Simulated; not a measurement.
# NbCrF6, PBE: a self-consistent calculation at fixed positions

Program: an electronic-structure code (development build), plane waves with its own PAW datasets. The cell is strained, with displaced atoms. It was generated, and needn't be a real material.

## Input

Lengths are in Å, energies in eV and positions fractional. Keys for the starting density, mixing and convergence are left out.

```yaml
crystal:
  lattice:
    - [-0.062175, 5.575159, 0.060887]
    - [5.478808, -0.062175, -0.00797]
    - [2.714397, 2.710043, -4.204589]
  atoms:
    - { symbol: Nb, position: [0.978468, 0.005023, 0.036158] }
    - { symbol: Cr, position: [0.476047, 0.48831, 0.007747] }
    - { symbol: F, position: [0.220861, 0.211324, 0.013634] }
    - { symbol: F, position: [0.23898, 0.7521, 0.969525] }
    - { symbol: F, position: [0.805866, 0.778423, 0.004682] }
    - { symbol: F, position: [0.774947, 0.2311, 0.010104] }
    - { symbol: F, position: [0.230598, 0.237513, 0.535465] }
    - { symbol: F, position: [0.76774, 0.798758, 0.435866] }
kpoints:
  mp_grid: { grid: [4, 4, 4], shift: [0.5, 0.5, 0.0] }
magnetization:
  spin_polarized: false
scf:
  occupations: { method: fermi_dirac }
  lower_state_search: "off"
hamiltonian:
  pseudopotentials: { kind: paw }
  xc: pbe
basis:
  ecutwfc: 420
```

## Result

- Free energy: -12777.5937 eV per cell, -1597.1992 eV per atom (its zero depends on the PAW datasets)
- Energy extrapolated to zero smearing: -12777.4674 eV per cell
- Valence electrons: 69
- k-points at the start of the run: 32
- Spin: not polarised

Electrons near each atom are the smooth valence density's integral over a sphere (radii in Å: Nb 1.40, Cr 1.40, F 0.96). The spheres may overlap, only waves up to 11 Å⁻¹ are summed, and the values aren't ionic charges.

| Atom | Electrons |
|---|---|
| Nb 1 | 14.76 |
| Cr 2 | 13.13 |
| F 3 | 6.97 |
| F 4 | 6.75 |
| F 5 | 6.93 |
| F 6 | 6.90 |
| F 7 | 6.70 |
| F 8 | 6.90 |

Long-wave Fourier components of the smooth valence density, as its integral over the cell times exp(-iG·r), in electrons:

| h k l | d, Å | Re | Im |
|---|---|---|---|
| 1 0 0 | 4.702 | 4.14 | -1.00 |
| 1 0 1 | 4.608 | 6.29 | -2.07 |
| 0 1 1 | 4.604 | 0.53 | -2.58 |
| 0 1 0 | 4.593 | 3.70 | -1.29 |
| 0 0 1 | 4.230 | 32.5 | -3.46 |
| 1 -1 0 | 3.951 | 31.3 | 3.41 |
| 1 1 1 | 3.864 | 32.1 | 2.74 |
| 1 -1 -1 | 2.913 | 4.73 | 4.51 |
| 1 1 0 | 2.872 | 6.41 | 4.46 |
| 1 -1 1 | 2.863 | 6.20 | -3.70 |
| 1 1 2 | 2.834 | 5.42 | 1.26 |
| 2 0 1 | 2.787 | 6.54 | 5.90 |
| 0 2 1 | 2.739 | 5.09 | -4.13 |
| 1 0 -1 | 2.539 | -4.42 | 0.65 |

This state isn't known to be the ground state.
